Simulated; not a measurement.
# F6CuRb2K, PBE +U: a self-consistent calculation at fixed positions

Program: an electronic-structure code (development build), plane waves with its own PAW datasets. The cell is a known structure type with other elements put in, at an estimated volume. It was generated, and needn't be a real material.

## Input

Lengths are in Å, energies in eV and positions fractional. Keys for the starting density, mixing and convergence are left out.

```yaml
crystal:
  lattice:
    - [0.0, 4.41163585, 4.41163585]
    - [4.41163585, 0.0, 4.41163585]
    - [4.41163585, 4.41163585, 0.0]
  atoms:
    - { symbol: F, position: [0.7807, 0.2193, 0.2193] }
    - { symbol: F, position: [0.2193, 0.7807, 0.2193] }
    - { symbol: F, position: [0.2193, 0.7807, 0.7807] }
    - { symbol: F, position: [0.7807, 0.2193, 0.7807] }
    - { symbol: F, position: [0.2193, 0.2193, 0.7807] }
    - { symbol: F, position: [0.7807, 0.7807, 0.2193] }
    - { symbol: Cu, position: [0.0, 0.0, 0.0] }
    - { symbol: Rb, position: [0.25, 0.25, 0.25] }
    - { symbol: Rb, position: [0.75, 0.75, 0.75] }
    - { symbol: K, position: [0.5, 0.5, 0.5] }
kpoints:
  mp_grid: { grid: [4, 4, 4], shift: [0.0, 0.0, 0.0] }
magnetization:
  spin_polarized: true
scf:
  occupations: { method: fermi_dirac }
hamiltonian:
  pseudopotentials: { kind: paw }
  xc: pbe
  hubbard:
    projectors: atomic
    sites: [{ species: Cu, l: d, u_eff: 3.92 }]
    double_counting: amf
basis:
  ecutwfc: 420
```

## Result

- Free energy: -19554.6454 eV per cell, -1955.4645 eV per atom (its zero depends on the PAW datasets)
- Energy extrapolated to zero smearing: -19554.6451 eV per cell
- Valence electrons: 88
- k-points at the start of the run: 8
- Spin: collinear
- Total spin moment of the cell: about 2.0 μB

Electrons near each atom are the smooth valence density's integral over a sphere (radii in Å: F 0.96, Cu 1.40, Rb 1.40, K 1.40). The spheres may overlap, only waves up to 11 Å⁻¹ are summed, and the values aren't ionic charges. The spin moments are the program's own, from other spheres that don't overlap.

| Atom | Electrons | Spin moment, μB |
|---|---|---|
| F 1 | 6.68 | 0.12 |
| F 2 | 6.68 | 0.12 |
| F 3 | 6.68 | 0.12 |
| F 4 | 6.68 | 0.12 |
| F 5 | 6.68 | 0.12 |
| F 6 | 6.68 | 0.12 |
| Cu 7 | 19.16 | 1.20 |
| Rb 8 | 7.44 | 0.00 |
| Rb 9 | 7.44 | 0.00 |
| K 10 | 7.97 | 0.01 |

Eigenvalues of the Hubbard occupation matrices (spin up; spin down):

- Cu 7 3d: 0.99 0.99 0.99 0.99 0.99; 0.51 0.51 0.99 0.99 0.99

Long-wave Fourier components of the smooth valence density, as its integral over the cell times exp(-iG·r), in electrons:

| h k l | d, Å | Re | Im |
|---|---|---|---|
| 0 0 1 | 5.094 | 17.2 | 0.00 |
| 0 1 0 | 5.094 | 17.2 | 0.00 |
| 1 0 0 | 5.094 | 17.2 | 0.00 |
| 1 1 1 | 5.094 | 17.2 | 0.00 |
| 0 1 1 | 4.412 | 24.4 | 0.00 |
| 1 0 1 | 4.412 | 24.4 | 0.00 |
| 1 1 0 | 4.412 | 24.4 | 0.00 |
| 0 1 -1 | 3.119 | 18.8 | 0.00 |
| 1 0 -1 | 3.119 | 18.8 | 0.00 |
| 1 1 2 | 3.119 | 18.8 | 0.00 |
| 1 2 1 | 3.119 | 18.8 | 0.00 |
| 1 -1 0 | 3.119 | 18.8 | 0.00 |
| 2 1 1 | 3.119 | 18.8 | 0.00 |
| 0 1 2 | 2.660 | 7.21 | 0.00 |

This state isn't known to be the ground state.
